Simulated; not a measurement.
# ScPb3, RPBE: a self-consistent calculation at fixed positions

Program: an electronic-structure code (development build), plane waves with its own PAW datasets. The cell is a known structure type with other elements put in, then strained and with its atoms displaced. It was generated, and needn't be a real material.

## Input

Lengths are in Å, energies in eV and positions fractional. Keys for the starting density, mixing and convergence are left out.

```yaml
crystal:
  lattice:
    - [3.85952, 0.015509, 0.021508]
    - [0.015509, 3.948434, 0.015658]
    - [0.021508, 0.015658, 3.860724]
  atoms:
    - { symbol: Sc, position: [0.96894, 0.966382, 0.947325] }
    - { symbol: Pb, position: [0.096634, 0.517188, 0.436201] }
    - { symbol: Pb, position: [0.522826, 0.017405, 0.437667] }
    - { symbol: Pb, position: [0.475411, 0.528596, 0.943378] }
kpoints:
  mp_grid: { grid: [5, 5, 5], shift: [0.5, 0.5, 0.5] }
magnetization:
  spin_polarized: false
scf:
  occupations: { method: fermi_dirac, width: 0.0154 }
  lower_state_search: "off"
hamiltonian:
  pseudopotentials: { kind: paw }
  xc: rpbe
basis:
  ecutwfc: 420
```

## Result

- Free energy: -37888.8740 eV per cell, -9472.2185 eV per atom (its zero depends on the PAW datasets)
- Energy extrapolated to zero smearing: -37888.8727 eV per cell
- Valence electrons: 53
- k-points at the start of the run: 63
- Spin: not polarised

Electrons near each atom are the smooth valence density's integral over a sphere (radii in Å: Sc 1.40, Pb 1.40). The spheres may overlap, only waves up to 11 Å⁻¹ are summed, and the values aren't ionic charges.

| Atom | Electrons |
|---|---|
| Sc 1 | 10.66 |
| Pb 2 | 13.19 |
| Pb 3 | 13.03 |
| Pb 4 | 13.17 |

Long-wave Fourier components of the smooth valence density, as its integral over the cell times exp(-iG·r), in electrons:

| h k l | d, Å | Re | Im |
|---|---|---|---|
| 0 1 0 | 3.948 | -1.60 | 3.39 |
| 0 0 1 | 3.861 | -1.09 | -1.43 |
| 1 0 0 | 3.859 | -3.16 | -3.85 |
| 0 1 1 | 2.771 | -1.63 | 2.01 |
| 1 1 0 | 2.771 | 0.56 | 8.48 |
| 0 1 -1 | 2.749 | 0.07 | 2.76 |
| 1 -1 0 | 2.749 | -0.39 | 5.60 |
| 1 0 1 | 2.745 | -0.86 | 2.75 |
| 1 0 -1 | 2.714 | 1.45 | 2.83 |
| 1 1 1 | 2.266 | 18.7 | 4.09 |
| 1 -1 1 | 2.242 | 18.4 | 6.02 |
| 1 -1 -1 | 2.237 | 17.4 | -7.86 |
| 1 1 -1 | 2.237 | 15.9 | -9.20 |
| 0 2 0 | 1.974 | 15.6 | -1.60 |

This state isn't known to be the ground state.
